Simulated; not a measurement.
# Cd4P6Br2, a composed functional: a self-consistent calculation at fixed positions

Program: an electronic-structure code (development build), plane waves with its own PAW datasets. The cell is a slab in vacuum. It was generated, and needn't be a real material.

## Input

Lengths are in Å, energies in eV and positions fractional. Keys for the starting density, mixing and convergence are left out.

```yaml
crystal:
  lattice:
    - [7.596101, 0.0, 0.0]
    - [0.529492, 6.320555, 0.0]
    - [0.0, 0.0, 22.85932974]
  atoms:
    - { symbol: Cd, position: [0.067884, 0.064158, 0.56364874] }
    - { symbol: Cd, position: [0.501165, 0.846456, 0.37183942] }
    - { symbol: Cd, position: [0.929703, 0.589109, 0.43993511] }
    - { symbol: Cd, position: [0.497352, 0.266628, 0.50586174] }
    - { symbol: P, position: [0.782662, 0.013174, 0.62816058] }
    - { symbol: P, position: [0.207314, 0.117092, 0.38963098] }
    - { symbol: P, position: [0.004638, 0.989096, 0.45196809] }
    - { symbol: P, position: [0.597127, 0.327978, 0.61639181] }
    - { symbol: P, position: [0.20077, 0.448772, 0.42880108] }
    - { symbol: P, position: [0.70045, 0.285733, 0.45005381] }
    - { symbol: Br, position: [0.000348, 0.515566, 0.56736344] }
    - { symbol: Br, position: [0.505402, 0.781098, 0.48955418] }
kpoints:
  mp_grid: { grid: [3, 3, 1], shift: [0.0, 0.0, 0.0] }
magnetization:
  spin_polarized: false
scf:
  occupations: { method: fermi_dirac }
  lower_state_search: "off"
hamiltonian:
  pseudopotentials: { kind: paw }
  xc:
    exchange: { pbe: { weight: 1.0, kappa: 1.143, mu: 0.1525 } }
    correlation: { pbe: { weight: 1.0, beta: 0.0669 } }
efield:
  axis: 3
  dipole_correction: true
  amplitude: -0.218
basis:
  ecutwfc: 420
```

## Result

- Free energy: -42762.1209 eV per cell, -3563.5101 eV per atom (its zero depends on the PAW datasets)
- Energy extrapolated to zero smearing: -42761.9668 eV per cell
- Valence electrons: 124
- k-points at the start of the run: 5
- Spin: not polarised

Electrons near each atom are the smooth valence density's integral over a sphere (radii in Å: Cd 1.40, P 1.39, Br 1.40). The spheres may overlap, only waves up to 11 Å⁻¹ are summed, and the values aren't ionic charges.

| Atom | Electrons |
|---|---|
| Cd 1 | 18.58 |
| Cd 2 | 18.53 |
| Cd 3 | 18.87 |
| Cd 4 | 19.01 |
| P 5 | 4.05 |
| P 6 | 4.35 |
| P 7 | 4.25 |
| P 8 | 4.02 |
| P 9 | 4.52 |
| P 10 | 4.71 |
| Br 11 | 5.99 |
| Br 12 | 6.01 |

Long-wave Fourier components of the smooth valence density, as its integral over the cell times exp(-iG·r), in electrons:

| h k l | d, Å | Re | Im |
|---|---|---|---|
| 0 0 1 | 22.859 | -108 | -12.1 |
| 0 0 2 | 11.430 | 68.7 | 17.4 |
| 0 0 3 | 7.620 | -25.4 | -13.6 |
| 1 0 0 | 7.570 | -0.60 | 2.74 |
| 1 0 1 | 7.186 | -3.81 | 10.1 |
| 1 0 -1 | 7.186 | -0.35 | -14.0 |
| 0 1 0 | 6.321 | 9.16 | -5.76 |
| 1 0 2 | 6.311 | 6.87 | -16.1 |
| 1 0 -2 | 6.311 | 6.98 | 16.8 |
| 0 1 1 | 6.092 | 11.6 | 11.0 |
| 0 1 -1 | 6.092 | -21.8 | 5.80 |
| 0 0 4 | 5.715 | -4.02 | 3.68 |
| 0 1 2 | 5.531 | -29.3 | -22.1 |
| 0 1 -2 | 5.531 | 21.1 | -6.68 |

This state isn't known to be the ground state.
